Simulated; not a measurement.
# MgPbLi2, a composed functional: a self-consistent calculation at fixed positions

Program: an electronic-structure code (development build), plane waves with its own PAW datasets. The cell is a slab in vacuum. It was generated, and needn't be a real material.

## Input

Lengths are in Å, energies in eV and positions fractional. Keys for the starting density, mixing and convergence are left out.

```yaml
crystal:
  lattice:
    - [4.576114, 0.0, 0.0]
    - [2.348682, -4.007441, 0.0]
    - [0.0, 0.0, 20.22923841]
  atoms:
    - { symbol: Mg, position: [0.196825, 0.181282, 0.53569465] }
    - { symbol: Pb, position: [0.537773, 0.541921, 0.42018389] }
    - { symbol: Li, position: [0.539704, 0.592779, 0.57981611] }
    - { symbol: Li, position: [0.842009, 0.915045, 0.45737675] }
kpoints:
  mp_grid: { grid: [5, 5, 1], shift: [0.0, 0.0, 0.0] }
magnetization:
  spin_polarized: false
scf:
  occupations: { method: methfessel_paxton, width: 0.2078 }
  lower_state_search: "off"
hamiltonian:
  pseudopotentials: { kind: paw }
  xc: { exchange: { rpw86: 0.68, pbe: 0.32 }, correlation: pbe }
efield:
  axis: 3
  dipole_correction: true
  amplitude: 0.203
basis:
  ecutwfc: 420
```

## Result

- Free energy: -14303.9023 eV per cell, -3575.9756 eV per atom (its zero depends on the PAW datasets)
- Energy extrapolated to zero smearing: -14303.9041 eV per cell
- Valence electrons: 30
- k-points at the start of the run: 13
- Spin: not polarised

Electrons near each atom are the smooth valence density's integral over a sphere (radii in Å: Mg 1.40, Pb 1.40, Li 1.40). The spheres may overlap, only waves up to 11 Å⁻¹ are summed, and the values aren't ionic charges.

| Atom | Electrons |
|---|---|
| Mg 1 | 8.83 |
| Pb 2 | 11.97 |
| Li 3 | 2.48 |
| Li 4 | 2.70 |

Long-wave Fourier components of the smooth valence density, as the integral over the cell of the density times exp(-iG·r), in electrons:

| h k l | d, Å | Re | Im |
|---|---|---|---|
| 0 0 1 | 20.229 | -27.1 | -3.85 |
| 0 0 2 | 10.115 | 19.6 | 6.05 |
| 0 0 3 | 6.743 | -9.98 | -5.72 |
| 0 0 4 | 5.057 | 0.99 | 3.10 |
| 0 0 5 | 4.046 | 5.45 | 0.78 |
| 0 1 0 | 4.007 | -5.69 | -2.52 |
| 1 1 0 | 4.000 | 4.10 | -9.46 |
| 1 0 0 | 3.948 | -7.38 | -2.96 |
| 0 1 1 | 3.931 | 6.96 | 6.62 |
| 0 1 -1 | 3.931 | 1.95 | -1.03 |
| 1 1 1 | 3.924 | -2.69 | 4.00 |
| 1 1 -1 | 3.924 | -3.31 | 13.2 |
| 1 0 1 | 3.875 | 8.96 | 6.85 |
| 1 0 -1 | 3.875 | 3.15 | -0.55 |

This state isn't known to be the ground state.
